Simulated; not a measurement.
# Ag6Se4Rb2, r2SCAN: a self-consistent calculation at fixed positions

Program: an electronic-structure code (development build), plane waves with its own PAW datasets. The cell is a known structure type with other elements put in, at an estimated volume, with no exact symmetry. It was generated, and needn't be a real material.

## Input

Lengths are in Å, energies in eV and positions fractional. Keys for the starting density, mixing and convergence are left out.

```yaml
crystal:
  lattice:
    - [0.04767889, 4.49807599, -0.00228992]
    - [8.27014614, -2.15894912, -0.06138147]
    - [3.63649045, 0.04304412, -7.9037398]
  atoms:
    - { symbol: Ag, position: [0.069321, 0.102142, 0.608009] }
    - { symbol: Ag, position: [0.955792, 0.889164, 0.395546] }
    - { symbol: Se, position: [0.517169, 0.057196, 0.777092] }
    - { symbol: Se, position: [0.481673, 0.945998, 0.22845] }
    - { symbol: Ag, position: [0.594074, 0.181265, 0.362478] }
    - { symbol: Ag, position: [0.393753, 0.81932, 0.631143] }
    - { symbol: Ag, position: [0.68895, 0.384821, 0.557276] }
    - { symbol: Ag, position: [0.285295, 0.614226, 0.433912] }
    - { symbol: Se, position: [0.180802, 0.394358, 0.304857] }
    - { symbol: Se, position: [0.80186, 0.597691, 0.702496] }
    - { symbol: Rb, position: [0.165213, 0.275885, 0.9625] }
    - { symbol: Rb, position: [0.871709, 0.734099, 0.04865] }
kpoints:
  mp_grid: { grid: [4, 3, 3], shift: [0.0, 0.0, 0.5] }
magnetization:
  spin_polarized: false
scf:
  occupations: { method: fermi_dirac }
  lower_state_search: "off"
hamiltonian:
  pseudopotentials: { kind: paw }
  xc: r2scan
basis:
  ecutwfc: 500
```

## Result

- Free energy: -74098.0647 eV per cell, -6174.8387 eV per atom (its zero depends on the PAW datasets)
- Energy extrapolated to zero smearing: -74098.0626 eV per cell
- Valence electrons: 196
- k-points at the start of the run: 19
- Spin: not polarised

Electrons near each atom are the smooth valence density's integral over a sphere (radii in Å: Ag 1.40, Se 1.40, Rb 1.40). The spheres may overlap, only waves up to 11 Å⁻¹ are summed, and the values aren't ionic charges.

| Atom | Electrons |
|---|---|
| Ag 1 | 18.09 |
| Ag 2 | 18.11 |
| Se 3 | 15.10 |
| Se 4 | 15.12 |
| Ag 5 | 18.04 |
| Ag 6 | 18.01 |
| Ag 7 | 18.12 |
| Ag 8 | 18.13 |
| Se 9 | 15.07 |
| Se 10 | 15.03 |
| Rb 11 | 7.46 |
| Rb 12 | 7.46 |

Long-wave Fourier components of the smooth valence density, as its integral over the cell times exp(-iG·r), in electrons:

| h k l | d, Å | Re | Im |
|---|---|---|---|
| 0 0 1 | 7.876 | -74.3 | -1.43 |
| 0 1 0 | 7.508 | 18.1 | -0.17 |
| 0 1 1 | 7.162 | -1.44 | -0.28 |
| 0 1 -1 | 4.553 | 7.10 | -0.84 |
| 1 0 0 | 4.331 | -14.6 | -4.38 |
| 0 1 2 | 4.324 | -7.19 | -0.95 |
| 1 -1 0 | 4.286 | -20.6 | -6.03 |
| 0 2 1 | 4.140 | 22.7 | 0.95 |
| 1 0 1 | 4.010 | -12.2 | 0.76 |
| 1 -1 -1 | 3.971 | -12.9 | 0.08 |
| 0 0 2 | 3.938 | -10.5 | 1.99 |
| 0 2 0 | 3.754 | 7.71 | 1.08 |
| 1 0 -1 | 3.612 | 15.1 | 3.96 |
| 1 -1 1 | 3.587 | 27.4 | 5.16 |

This state isn't known to be the ground state.
